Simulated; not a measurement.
# Os4Th2, r2SCAN: a self-consistent calculation at fixed positions

Program: an electronic-structure code (development build), plane waves with its own PAW datasets. The cell is strained, with displaced atoms. It was generated, and needn't be a real material.

## Input

Lengths are in Å, energies in eV and positions fractional. Keys for the starting density, mixing and convergence are left out.

```yaml
crystal:
  lattice:
    - [0.101962, 3.844611, 3.870265]
    - [4.004709, -0.025701, 3.997927]
    - [4.004735, 3.9723, -0.025727]
  atoms:
    - { symbol: Os, position: [0.583344, 0.650771, 0.633111] }
    - { symbol: Os, position: [0.10058, 0.631264, 0.664385] }
    - { symbol: Os, position: [0.595874, 0.616486, 0.152642] }
    - { symbol: Os, position: [0.629619, 0.085335, 0.659914] }
    - { symbol: Th, position: [0.9921, 0.021499, 0.977554] }
    - { symbol: Th, position: [0.262619, 0.258977, 0.234634] }
kpoints:
  mp_grid: { grid: [4, 4, 4], shift: [0.0, 0.0, 0.5] }
magnetization:
  spin_polarized: false
scf:
  occupations: { method: fermi_dirac }
  lower_state_search: "off"
hamiltonian:
  pseudopotentials: { kind: paw }
  xc: r2scan
basis:
  ecutwfc: 500
```

## Result

- Free energy: -72080.4956 eV per cell, -12013.4159 eV per atom (its zero depends on the PAW datasets)
- Energy extrapolated to zero smearing: -72080.4176 eV per cell
- Valence electrons: 88
- k-points at the start of the run: 32
- Spin: not polarised

Electrons near each atom are the smooth valence density's integral over a sphere (radii in Å: Os 1.40, Th 1.40). The spheres may overlap, only waves up to 11 Å⁻¹ are summed, and the values aren't ionic charges.

| Atom | Electrons |
|---|---|
| Os 1 | 14.88 |
| Os 2 | 14.91 |
| Os 3 | 14.83 |
| Os 4 | 14.90 |
| Th 5 | 8.63 |
| Th 6 | 8.61 |

Long-wave Fourier components of the smooth valence density, as its integral over the cell times exp(-iG·r), in electrons:

| h k l | d, Å | Re | Im |
|---|---|---|---|
| 0 0 1 | 4.609 | -6.43 | 14.2 |
| 0 1 0 | 4.608 | -7.62 | 13.1 |
| 1 1 1 | 4.567 | -11.1 | -8.94 |
| 1 0 0 | 4.412 | -12.9 | 8.18 |
| 0 1 1 | 3.952 | -4.62 | 0.46 |
| 1 1 0 | 3.944 | 0.07 | 0.31 |
| 1 0 1 | 3.918 | 0.45 | 1.58 |
| 0 1 -1 | 2.836 | 7.32 | -6.54 |
| 1 2 1 | 2.829 | 6.59 | -2.23 |
| 1 1 2 | 2.820 | 5.60 | -3.20 |
| 1 0 -1 | 2.755 | 6.65 | -2.94 |
| 1 -1 0 | 2.746 | 5.63 | 5.66 |
| 2 1 1 | 2.726 | 6.01 | -1.01 |
| 1 2 0 | 2.415 | 8.64 | 13.8 |

This state isn't known to be the ground state.
